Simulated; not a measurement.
# Sr4Fe2F2O6, PBE: a self-consistent calculation at fixed positions

Program: an electronic-structure code (development build), plane waves with its own PAW datasets. The cell is strained, with displaced atoms. It was generated, and needn't be a real material.

## Input

Lengths are in Å, energies in eV and positions fractional. Keys for the starting density, mixing and convergence are left out.

```yaml
crystal:
  lattice:
    - [4.006085, 0.018906, 0.004054]
    - [0.018906, 4.039216, 0.00154]
    - [0.013813, 0.005246, 13.387759]
  atoms:
    - { symbol: Sr, position: [0.248119, 0.252237, 0.120299] }
    - { symbol: Sr, position: [0.778167, 0.733074, 0.869797] }
    - { symbol: Sr, position: [0.293198, 0.228725, 0.385026] }
    - { symbol: Sr, position: [0.692523, 0.707147, 0.614312] }
    - { symbol: Fe, position: [0.78789, 0.766324, 0.262727], spin: 4.0 }
    - { symbol: Fe, position: [0.309592, 0.241474, 0.735793], spin: 4.0 }
    - { symbol: F, position: [0.821929, 0.709664, 0.081342] }
    - { symbol: F, position: [0.310518, 0.197668, 0.940877] }
    - { symbol: O, position: [0.2283, 0.742755, 0.24741] }
    - { symbol: O, position: [0.733415, 0.241777, 0.230846] }
    - { symbol: O, position: [0.777565, 0.258419, 0.770996] }
    - { symbol: O, position: [0.256004, 0.810944, 0.754759] }
    - { symbol: O, position: [0.755511, 0.747894, 0.402203] }
    - { symbol: O, position: [0.240722, 0.286934, 0.597239] }
kpoints:
  mp_grid: { grid: [5, 5, 2], shift: [0.0, 0.0, 0.0] }
magnetization:
  spin_polarized: true
scf:
  occupations: { method: fermi_dirac }
hamiltonian:
  pseudopotentials: { kind: paw }
  xc: pbe
basis:
  ecutwfc: 420
```

## Result

- Free energy: -28172.1148 eV per cell, -2012.2939 eV per atom (its zero depends on the PAW datasets)
- Energy extrapolated to zero smearing: -28172.0547 eV per cell
- Valence electrons: 122
- k-points at the start of the run: 26
- Spin: collinear
- Total spin moment of the cell: about 0.1 μB

Electrons near each atom are the smooth valence density's integral over a sphere (radii in Å: Sr 1.40, Fe 1.40, F 0.96, O 0.95). The spheres may overlap, only waves up to 11 Å⁻¹ are summed, and the values aren't ionic charges. The spin moments are the program's own, from other spheres that don't overlap.

| Atom | Electrons | Spin moment, μB |
|---|---|---|
| Sr 1 | 8.08 | 0.00 |
| Sr 2 | 8.11 | -0.01 |
| Sr 3 | 8.00 | 0.00 |
| Sr 4 | 8.04 | 0.00 |
| Fe 5 | 16.19 | 3.27 |
| Fe 6 | 16.27 | -3.16 |
| F 7 | 6.68 | 0.03 |
| F 8 | 6.68 | -0.01 |
| O 9 | 5.70 | 0.21 |
| O 10 | 5.66 | 0.20 |
| O 11 | 5.68 | -0.19 |
| O 12 | 5.72 | -0.19 |
| O 13 | 5.61 | 0.22 |
| O 14 | 5.61 | -0.21 |

Long-wave Fourier components of the smooth valence density, as its integral over the cell times exp(-iG·r), in electrons:

| h k l | d, Å | Re | Im |
|---|---|---|---|
| 0 0 1 | 13.388 | 1.05 | -0.54 |
| 0 0 2 | 6.694 | -37.2 | -1.17 |
| 0 0 3 | 4.463 | 5.81 | -1.32 |
| 0 1 0 | 4.039 | 1.33 | -0.45 |
| 1 0 0 | 4.006 | -2.58 | 0.03 |
| 0 1 1 | 3.868 | 21.7 | -1.67 |
| 0 1 -1 | 3.866 | -18.6 | -1.38 |
| 1 0 1 | 3.840 | 22.4 | -8.32 |
| 1 0 -1 | 3.836 | -15.2 | 9.18 |
| 0 1 2 | 3.459 | -8.27 | 3.66 |
| 0 1 -2 | 3.457 | 1.63 | -6.98 |
| 1 0 2 | 3.441 | -5.33 | -3.05 |
| 1 0 -2 | 3.434 | 5.63 | -1.20 |
| 0 0 4 | 3.347 | 10.2 | -0.87 |

This state isn't known to be the ground state.
